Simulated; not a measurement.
# Ho2CuO4, LDA +U: a self-consistent calculation at fixed positions

Program: an electronic-structure code (development build), plane waves with its own PAW datasets. The cell is a known structure type with other elements put in, at an estimated volume. It was generated, and needn't be a real material.

## Input

Lengths are in Å, energies in eV and positions fractional. Keys for the starting density, mixing and convergence are left out.

```yaml
crystal:
  lattice:
    - [0.0, 3.88696024, 0.0]
    - [3.88696024, 0.0, 0.0]
    - [1.94347961, 1.94347961, -5.99147951]
  atoms:
    - { symbol: Ho, position: [0.35124, 0.35124, 0.29752], spin: 4.0 }
    - { symbol: Ho, position: [0.64876, 0.64876, 0.70248], spin: -4.0 }
    - { symbol: Cu, position: [0.0, 0.0, 0.0], spin: 1.0 }
    - { symbol: O, position: [0.5, 0.0, 0.0], spin: 0.0 }
    - { symbol: O, position: [0.0, 0.5, 0.0], spin: 0.0 }
    - { symbol: O, position: [0.75, 0.25, 0.5], spin: 0.0 }
    - { symbol: O, position: [0.25, 0.75, 0.5], spin: 0.0 }
kpoints:
  mp_grid: { grid: [5, 5, 3], shift: [0.0, 0.0, 0.5] }
magnetization:
  spin_polarized: true
scf:
  occupations: { method: fermi_dirac, width: 0.1322 }
hamiltonian:
  pseudopotentials: { kind: paw }
  xc: lda
  hubbard:
    projectors: all-electron-ortho-atomic
    sites:
      - { species: Cu, l: d, u_eff: 2.69 }
      - { species: Ho, l: f, u_eff: 2.07 }
    double_counting: amf
basis:
  ecutwfc: 420
```

## Result

- Free energy: -30986.6251 eV per cell, -4426.6607 eV per atom (its zero depends on the PAW datasets)
- Energy extrapolated to zero smearing: -30986.6012 eV per cell
- Valence electrons: 85
- k-points at the start of the run: 24
- Spin: collinear
- Total spin moment of the cell: about 0.0 μB

Electrons near each atom are the smooth valence density's integral over a sphere (radii in Å: Ho 1.40, Cu 1.40, O 0.95). The spheres may overlap, only waves up to 11 Å⁻¹ are summed, and the values aren't ionic charges. The spin moments are the program's own, from other spheres that don't overlap.

| Atom | Electrons | Spin moment, μB |
|---|---|---|
| Ho 1 | 18.87 | 3.87 |
| Ho 2 | 18.87 | -3.87 |
| Cu 3 | 19.13 | 0.00 |
| O 4 | 5.62 | 0.00 |
| O 5 | 5.62 | 0.00 |
| O 6 | 5.66 | 0.00 |
| O 7 | 5.66 | 0.00 |

Long-wave Fourier components of the smooth valence density, as its integral over the cell times exp(-iG·r), in electrons:

| h k l | d, Å | Re | Im |
|---|---|---|---|
| 0 0 1 | 5.992 | 6.61 | 0.00 |
| 0 1 0 | 3.697 | -2.48 | 0.00 |
| 1 0 0 | 3.697 | -2.48 | 0.00 |
| 0 1 1 | 3.697 | -2.48 | 0.00 |
| 1 0 1 | 3.697 | -2.48 | 0.00 |
| 0 0 2 | 2.996 | 10.2 | 0.00 |
| 0 1 2 | 2.786 | 38.0 | 0.00 |
| 0 1 -1 | 2.786 | 38.0 | 0.00 |
| 1 0 2 | 2.786 | 38.0 | 0.00 |
| 1 0 -1 | 2.786 | 38.0 | 0.00 |
| 1 1 1 | 2.748 | 22.1 | 0.00 |
| 1 -1 0 | 2.748 | 22.1 | 0.00 |
| 1 1 2 | 2.498 | 6.45 | 0.00 |
| 1 -1 1 | 2.498 | 6.45 | 0.00 |

This state isn't known to be the ground state. An open f shell has many self-consistent states, and a run often ends in a higher one.
